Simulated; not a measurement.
# TbGe2Zn2, a composed functional: a self-consistent calculation at fixed positions

Program: an electronic-structure code (development build), plane waves with its own PAW datasets. The cell is a known structure type with other elements put in, at an estimated volume. It was generated, and needn't be a real material.

## Input

Lengths are in Å, energies in eV and positions fractional. Keys for the starting density, mixing and convergence are left out.

```yaml
crystal:
  lattice:
    - [0.0, 4.321075, 0.0]
    - [4.321075, 0.0, 0.0]
    - [2.160538, 2.160538, -5.043658]
  atoms:
    - { symbol: Tb, position: [0.0, 0.0, 0.0] }
    - { symbol: Ge, position: [0.375, 0.375, 0.25] }
    - { symbol: Ge, position: [0.625, 0.625, 0.75] }
    - { symbol: Zn, position: [0.75, 0.25, 0.5] }
    - { symbol: Zn, position: [0.25, 0.75, 0.5] }
kpoints:
  mp_grid: { grid: [5, 5, 4], shift: [0.0, 0.0, 0.0] }
magnetization:
  spin_polarized: false
scf:
  occupations: { method: fermi_dirac, width: 0.0445 }
  lower_state_search: "off"
hamiltonian:
  pseudopotentials: { kind: paw }
  xc: { exchange: b88, correlation: pbe }
basis:
  ecutwfc: 420
```

## Result

- Free energy: -25237.0329 eV per cell, -5047.4066 eV per atom (its zero depends on the PAW datasets)
- Energy extrapolated to zero smearing: -25236.9269 eV per cell
- Valence electrons: 71
- k-points at the start of the run: 33
- Spin: not polarised

Electrons near each atom are the smooth valence density's integral over a sphere (radii in Å: Tb 1.40, Ge 1.40, Zn 1.40). The spheres may overlap, only waves up to 11 Å⁻¹ are summed, and the values aren't ionic charges.

| Atom | Electrons |
|---|---|
| Tb 1 | 16.87 |
| Ge 2 | 13.17 |
| Ge 3 | 13.17 |
| Zn 4 | 11.52 |
| Zn 5 | 11.52 |

Long-wave Fourier components of the smooth valence density, as its integral over the cell times exp(-iG·r), in electrons:

| h k l | d, Å | Re | Im |
|---|---|---|---|
| 0 0 1 | 5.044 | -5.28 | 0.00 |
| 0 1 0 | 3.972 | -1.81 | 0.00 |
| 0 1 1 | 3.972 | -1.81 | 0.00 |
| 1 0 0 | 3.972 | -1.81 | 0.00 |
| 1 0 1 | 3.972 | -1.81 | 0.00 |
| 1 -1 0 | 3.055 | 14.3 | 0.00 |
| 1 1 1 | 3.055 | 14.3 | 0.00 |
| 0 1 2 | 2.654 | 23.3 | 0.00 |
| 1 0 2 | 2.654 | 23.3 | 0.00 |
| 0 1 -1 | 2.654 | 23.3 | 0.00 |
| 1 0 -1 | 2.654 | 23.3 | 0.00 |
| 1 1 2 | 2.613 | 25.9 | 0.00 |
| 1 -1 1 | 2.613 | 25.9 | 0.00 |
| 1 -1 -1 | 2.613 | 25.9 | 0.00 |

A later search on this cell and these settings reached a state 5.6 meV per atom lower, so the state above isn't the ground state.
